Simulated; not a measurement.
# Li4Ag2Sn2, PBE: a self-consistent calculation at fixed positions

Program: an electronic-structure code (development build), plane waves with its own PAW datasets. The cell is a known structure type with other elements put in, at an estimated volume. It was generated, and needn't be a real material.

## Input

Lengths are in Å, energies in eV and positions fractional. Keys for the starting density, mixing and convergence are left out.

```yaml
crystal:
  lattice:
    - [4.098996, 3.432151, 0.0]
    - [4.098996, -3.432151, 0.0]
    - [0.0, 0.0, -5.213512]
  atoms:
    - { symbol: Li, position: [0.683, 0.963, 0.722] }
    - { symbol: Li, position: [0.317, 0.037, 0.222] }
    - { symbol: Li, position: [0.963, 0.683, 0.278] }
    - { symbol: Li, position: [0.037, 0.317, 0.778] }
    - { symbol: Ag, position: [0.5052, 0.5052, 0.0] }
    - { symbol: Ag, position: [0.4948, 0.4948, 0.5] }
    - { symbol: Sn, position: [0.2158, 0.7842, 0.75] }
    - { symbol: Sn, position: [0.7842, 0.2158, 0.25] }
kpoints:
  mp_grid: { grid: [4, 4, 4], shift: [0.5, 0.5, 0.0] }
magnetization:
  spin_polarized: false
scf:
  occupations: { method: fermi_dirac }
  lower_state_search: "off"
hamiltonian:
  pseudopotentials: { kind: paw }
  xc: pbe
basis:
  ecutwfc: 420
```

## Result

- Free energy: -28047.2765 eV per cell, -3505.9096 eV per atom (its zero depends on the PAW datasets)
- Energy extrapolated to zero smearing: -28047.2269 eV per cell
- Valence electrons: 78
- k-points at the start of the run: 18
- Spin: not polarised

Electrons near each atom are the smooth valence density's integral over a sphere (radii in Å: Li 1.40, Ag 1.40, Sn 1.40). The spheres may overlap, only waves up to 11 Å⁻¹ are summed, and the values aren't ionic charges.

| Atom | Electrons |
|---|---|
| Li 1 | 2.66 |
| Li 2 | 2.66 |
| Li 3 | 2.66 |
| Li 4 | 2.66 |
| Ag 5 | 18.54 |
| Ag 6 | 18.54 |
| Sn 7 | 12.65 |
| Sn 8 | 12.65 |

Long-wave Fourier components of the smooth valence density, as the integral over the cell of the density times exp(-iG·r), in electrons:

| h k l | d, Å | Re | Im |
|---|---|---|---|
| 0 1 0 | 5.263 | -25.2 | 0.00 |
| 1 0 0 | 5.263 | -25.2 | 0.00 |
| 1 1 0 | 4.099 | 45.1 | 0.00 |
| 0 1 1 | 3.704 | -16.0 | 0.10 |
| 0 1 -1 | 3.704 | 16.0 | 0.10 |
| 1 0 1 | 3.704 | 16.0 | 0.10 |
| 1 0 -1 | 3.704 | -16.0 | 0.10 |
| 1 -1 0 | 3.432 | 9.53 | 0.00 |
| 1 1 1 | 3.222 | 0.00 | -2.83 |
| 1 1 -1 | 3.222 | 0.00 | -2.83 |
| 1 -1 1 | 2.867 | -0.41 | 0.00 |
| 1 -1 -1 | 2.867 | 0.41 | 0.00 |
| 0 2 0 | 2.631 | 10.4 | 0.00 |
| 2 0 0 | 2.631 | 10.4 | 0.00 |

This state isn't known to be the ground state.
